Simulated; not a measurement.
# Ag2Ge2Y2, PBE: a self-consistent calculation at fixed positions

Program: an electronic-structure code (development build), plane waves with its own PAW datasets. The cell is a known structure type with other elements put in, then strained and with its atoms displaced. It was generated, and needn't be a real material.

## Input

Lengths are in Å, energies in eV and positions fractional. Keys for the starting density, mixing and convergence are left out.

```yaml
crystal:
  lattice:
    - [4.13138, 0.011236, -0.014522]
    - [0.011236, 4.185972, -0.037389]
    - [-0.027571, -0.070984, 8.068267]
  atoms:
    - { symbol: Ag, position: [0.762809, 0.247451, 0.002098] }
    - { symbol: Ag, position: [0.256361, 0.731447, 0.000553] }
    - { symbol: Ge, position: [0.233515, 0.233834, 0.231092] }
    - { symbol: Ge, position: [0.732897, 0.72864, 0.766895] }
    - { symbol: "Y", position: [0.257, 0.261188, 0.64682] }
    - { symbol: "Y", position: [0.753001, 0.730145, 0.34338] }
kpoints:
  mp_grid: { grid: [4, 4, 3], shift: [0.0, 0.5, 0.5] }
magnetization:
  spin_polarized: false
scf:
  occupations: { method: fermi_dirac }
  lower_state_search: "off"
hamiltonian:
  pseudopotentials: { kind: paw }
  xc: pbe
basis:
  ecutwfc: 420
```

## Result

- Free energy: -31471.2155 eV per cell, -5245.2026 eV per atom (its zero depends on the PAW datasets)
- Energy extrapolated to zero smearing: -31471.1469 eV per cell
- Valence electrons: 88
- k-points at the start of the run: 24
- Spin: not polarised

Electrons near each atom are the smooth valence density's integral over a sphere (radii in Å: Ag 1.40, Ge 1.40, Y 1.40). The spheres may overlap, only waves up to 11 Å⁻¹ are summed, and the values aren't ionic charges.

| Atom | Electrons |
|---|---|
| Ag 1 | 18.08 |
| Ag 2 | 18.07 |
| Ge 3 | 12.94 |
| Ge 4 | 12.92 |
| Y 5 | 8.76 |
| Y 6 | 8.78 |

Long-wave Fourier components of the smooth valence density, as the integral over the cell of the density times exp(-iG·r), in electrons:

| h k l | d, Å | Re | Im |
|---|---|---|---|
| 0 0 1 | 8.067 | 27.4 | -0.62 |
| 0 1 0 | 4.185 | -3.30 | -0.18 |
| 1 0 0 | 4.131 | 0.39 | -0.03 |
| 0 0 2 | 4.034 | 3.40 | -1.06 |
| 0 1 -1 | 3.742 | 10.3 | 2.35 |
| 0 1 1 | 3.689 | -11.8 | -2.11 |
| 1 0 -1 | 3.687 | 11.5 | 2.76 |
| 1 0 1 | 3.667 | -10.1 | -2.46 |
| 1 1 0 | 2.948 | -3.79 | -4.06 |
| 1 -1 0 | 2.932 | 4.39 | 2.32 |
| 0 1 -2 | 2.930 | 13.3 | 0.04 |
| 1 0 -2 | 2.896 | 13.8 | -0.51 |
| 0 1 2 | 2.879 | -14.2 | -1.37 |
| 1 0 2 | 2.876 | -12.6 | -0.82 |

This state isn't known to be the ground state.
